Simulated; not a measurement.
# Yb2B2O6, PBE: a self-consistent calculation at fixed positions

Program: an electronic-structure code (development build), plane waves with its own PAW datasets. The cell is strained, with displaced atoms. It was generated, and needn't be a real material.

## Input

Lengths are in Å, energies in eV and positions fractional. Keys for the starting density, mixing and convergence are left out.

```yaml
crystal:
  lattice:
    - [2.384067, 4.106535, -0.011896]
    - [-2.383301, 4.106093, -0.018579]
    - [0.007126, -2.756975, 5.271696]
  atoms:
    - { symbol: Yb, position: [0.998141, 0.001778, 0.999901] }
    - { symbol: Yb, position: [0.506553, 0.499984, 0.502869] }
    - { symbol: B, position: [0.247438, 0.241682, 0.747678] }
    - { symbol: B, position: [0.751749, 0.752895, 0.255185] }
    - { symbol: O, position: [0.526087, 0.253566, 0.749386] }
    - { symbol: O, position: [0.969956, 0.533022, 0.746845] }
    - { symbol: O, position: [0.241259, 0.972008, 0.754575] }
    - { symbol: O, position: [0.476129, 0.746036, 0.251898] }
    - { symbol: O, position: [0.030232, 0.462888, 0.247431] }
    - { symbol: O, position: [0.751193, 0.025882, 0.251591] }
kpoints:
  mp_grid: { grid: [5, 5, 4], shift: [0.0, 0.5, 0.0] }
magnetization:
  spin_polarized: false
scf:
  occupations: { method: fermi_dirac }
  lower_state_search: "off"
hamiltonian:
  pseudopotentials: { kind: paw }
  xc: pbe
basis:
  ecutwfc: 420
```

## Result

- Free energy: -31317.9433 eV per cell, -3131.7943 eV per atom (its zero depends on the PAW datasets)
- Energy extrapolated to zero smearing: -31317.6954 eV per cell
- Valence electrons: 90
- k-points at the start of the run: 51
- Spin: not polarised

Electrons near each atom are the smooth valence density's integral over a sphere (radii in Å: Yb 1.40, B 1.15, O 0.95). The spheres may overlap, only waves up to 11 Å⁻¹ are summed, and the values aren't ionic charges.

| Atom | Electrons |
|---|---|
| Yb 1 | 22.40 |
| Yb 2 | 22.37 |
| B 3 | 5.89 |
| B 4 | 6.09 |
| O 5 | 5.97 |
| O 6 | 5.97 |
| O 7 | 6.01 |
| O 8 | 5.99 |
| O 9 | 5.96 |
| O 10 | 6.01 |

Long-wave Fourier components of the smooth valence density, as the integral over the cell of the density times exp(-iG·r), in electrons:

| h k l | d, Å | Re | Im |
|---|---|---|---|
| 0 0 1 | 5.261 | -0.10 | 0.37 |
| 1 0 0 | 3.988 | 0.33 | 1.07 |
| 0 1 0 | 3.983 | -0.04 | -0.27 |
| 1 1 -1 | 3.981 | 0.33 | -0.10 |
| 0 1 -1 | 3.663 | 27.1 | 0.02 |
| 1 0 -1 | 3.657 | 26.6 | -0.73 |
| 1 1 0 | 3.632 | 26.8 | -0.86 |
| 1 1 -2 | 2.856 | 39.1 | -0.35 |
| 1 0 1 | 2.849 | 39.7 | -0.73 |
| 0 1 1 | 2.842 | 39.3 | -0.50 |
| 0 0 2 | 2.631 | 3.16 | -0.40 |
| 0 1 -2 | 2.514 | 0.26 | -1.25 |
| 1 0 -2 | 2.508 | -0.32 | 0.49 |
| 1 1 1 | 2.494 | -0.10 | 1.03 |

This state isn't known to be the ground state.
